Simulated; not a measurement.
# NdRh2Ge2, PBE: a self-consistent calculation at fixed positions

Program: an electronic-structure code (development build), plane waves with its own PAW datasets. The cell is strained, with displaced atoms. It was generated, and needn't be a real material.

## Input

Lengths are in Å, energies in eV and positions fractional. Keys for the starting density, mixing and convergence are left out.

```yaml
crystal:
  lattice:
    - [0.038054, 4.154378, -0.001487]
    - [4.234538, 0.038054, -0.023989]
    - [2.166226, 2.098071, -5.199522]
  atoms:
    - { symbol: Nd, position: [0.004043, 0.98208, 0.99043] }
    - { symbol: Rh, position: [0.788955, 0.211314, 0.478716] }
    - { symbol: Rh, position: [0.242572, 0.756069, 0.489211] }
    - { symbol: Ge, position: [0.399686, 0.386409, 0.246601] }
    - { symbol: Ge, position: [0.599971, 0.647763, 0.718276] }
kpoints:
  mp_grid: { grid: [5, 5, 4], shift: [0.5, 0.0, 0.0] }
magnetization:
  spin_polarized: false
scf:
  occupations: { method: fermi_dirac }
  lower_state_search: "off"
hamiltonian:
  pseudopotentials: { kind: paw }
  xc: pbe
basis:
  ecutwfc: 420
```

## Result

- Free energy: -28728.8254 eV per cell, -5745.7651 eV per atom (its zero depends on the PAW datasets)
- Energy extrapolated to zero smearing: -28728.4928 eV per cell
- Valence electrons: 76
- k-points at the start of the run: 51
- Spin: not polarised

Electrons near each atom are the smooth valence density's integral over a sphere (radii in Å: Nd 1.40, Rh 1.40, Ge 1.40). The spheres may overlap, only waves up to 11 Å⁻¹ are summed, and the values aren't ionic charges.

| Atom | Electrons |
|---|---|
| Nd 1 | 11.51 |
| Rh 2 | 16.53 |
| Rh 3 | 16.53 |
| Ge 4 | 13.38 |
| Ge 5 | 13.49 |

Long-wave Fourier components of the smooth valence density, as its integral over the cell times exp(-iG·r), in electrons:

| h k l | d, Å | Re | Im |
|---|---|---|---|
| 0 0 1 | 5.186 | -20.4 | -2.51 |
| 0 1 1 | 3.936 | -10.6 | 0.56 |
| 0 1 0 | 3.904 | -2.77 | 2.97 |
| 1 0 1 | 3.857 | -5.54 | -0.96 |
| 1 0 0 | 3.855 | -5.50 | -0.61 |
| 1 1 1 | 2.992 | 3.98 | -1.21 |
| 1 -1 0 | 2.939 | 5.07 | 5.25 |
| 0 1 2 | 2.693 | 23.7 | 4.14 |
| 0 1 -1 | 2.663 | 17.3 | -2.77 |
| 1 0 2 | 2.658 | 22.8 | 4.24 |
| 1 0 -1 | 2.657 | 13.9 | -1.08 |
| 1 1 2 | 2.602 | 18.3 | 4.31 |
| 0 0 2 | 2.593 | 6.34 | 0.50 |
| 1 1 0 | 2.582 | 25.9 | 0.30 |

This state isn't known to be the ground state.
